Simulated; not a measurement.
# Ca2Ni2N2, PBE0: a self-consistent calculation at fixed positions

Program: an electronic-structure code (development build), plane waves with its own PAW datasets. The cell matches entry 1005001 of the Crystallography Open Database, at 0.976 times its volume per atom.

## Input

Lengths are in Å, energies in eV and positions fractional. Keys for the starting density, mixing and convergence are left out.

```yaml
crystal:
  lattice:
    - [3.551412, 0.0, 0.0]
    - [0.0, 3.551412, 0.0]
    - [0.0, 0.0, 6.951878]
  atoms:
    - { symbol: Ca, position: [0.0, 0.0, 0.25] }
    - { symbol: Ca, position: [0.0, 0.0, 0.75] }
    - { symbol: Ni, position: [0.5, 0.5, 0.0], spin: 2.0 }
    - { symbol: Ni, position: [0.5, 0.5, 0.5], spin: -2.0 }
    - { symbol: "N", position: [0.0, 0.5, 0.0] }
    - { symbol: "N", position: [0.5, 0.0, 0.5] }
kpoints:
  mp_grid: { grid: [5, 5, 3], shift: [0, 0, 0] }
magnetization:
  spin_polarized: true
scf:
  occupations: { method: fermi_dirac }
hamiltonian:
  pseudopotentials: { kind: paw }
  xc: pbe0
basis:
  ecutwfc: 420
```

## Result

- Free energy: -16083.0801 eV per cell, -2680.5134 eV per atom (its zero depends on the PAW datasets)
- Energy extrapolated to zero smearing: -16083.0729 eV per cell
- Valence electrons: 66
- k-points at the start of the run: 18
- Spin: collinear
- Total spin moment of the cell: about -0.1 μB

Electrons near each atom are the smooth valence density's integral over a sphere (radii in Å: Ca 1.40, Ni 1.38, N 1.02). The spheres may overlap, only waves up to 11 Å⁻¹ are summed, and the values aren't ionic charges. The spin moments are the program's own, from other spheres that don't overlap.

| Atom | Electrons | Spin moment, μB |
|---|---|---|
| Ca 1 | 8.59 | 0.00 |
| Ca 2 | 8.59 | 0.00 |
| Ni 3 | 18.48 | 0.77 |
| Ni 4 | 18.47 | -0.82 |
| N 5 | 5.04 | 0.25 |
| N 6 | 5.05 | -0.25 |

Long-wave Fourier components of the smooth valence density, as its integral over the cell times exp(-iG·r), in electrons:

| h k l | d, Å | Re | Im |
|---|---|---|---|
| 0 1 0 | 3.551 | -16.4 | 0.00 |
| 1 0 0 | 3.551 | -16.4 | 0.00 |
| 0 0 2 | 3.476 | 24.1 | 0.00 |
| 0 1 1 | 3.163 | -7.24 | 0.00 |
| 0 1 -1 | 3.163 | -7.24 | 0.00 |
| 1 0 1 | 3.163 | 7.23 | 0.00 |
| 1 0 -1 | 3.163 | 7.23 | 0.00 |
| 1 1 0 | 2.511 | 28.6 | 0.00 |
| 1 -1 0 | 2.511 | 28.6 | 0.00 |
| 0 1 2 | 2.484 | -33.9 | 0.00 |
| 0 1 -2 | 2.484 | -33.9 | 0.00 |
| 1 0 2 | 2.484 | -33.9 | 0.00 |
| 1 0 -2 | 2.484 | -33.9 | 0.00 |
| 1 1 2 | 2.036 | 9.64 | 0.00 |

This state isn't known to be the ground state.
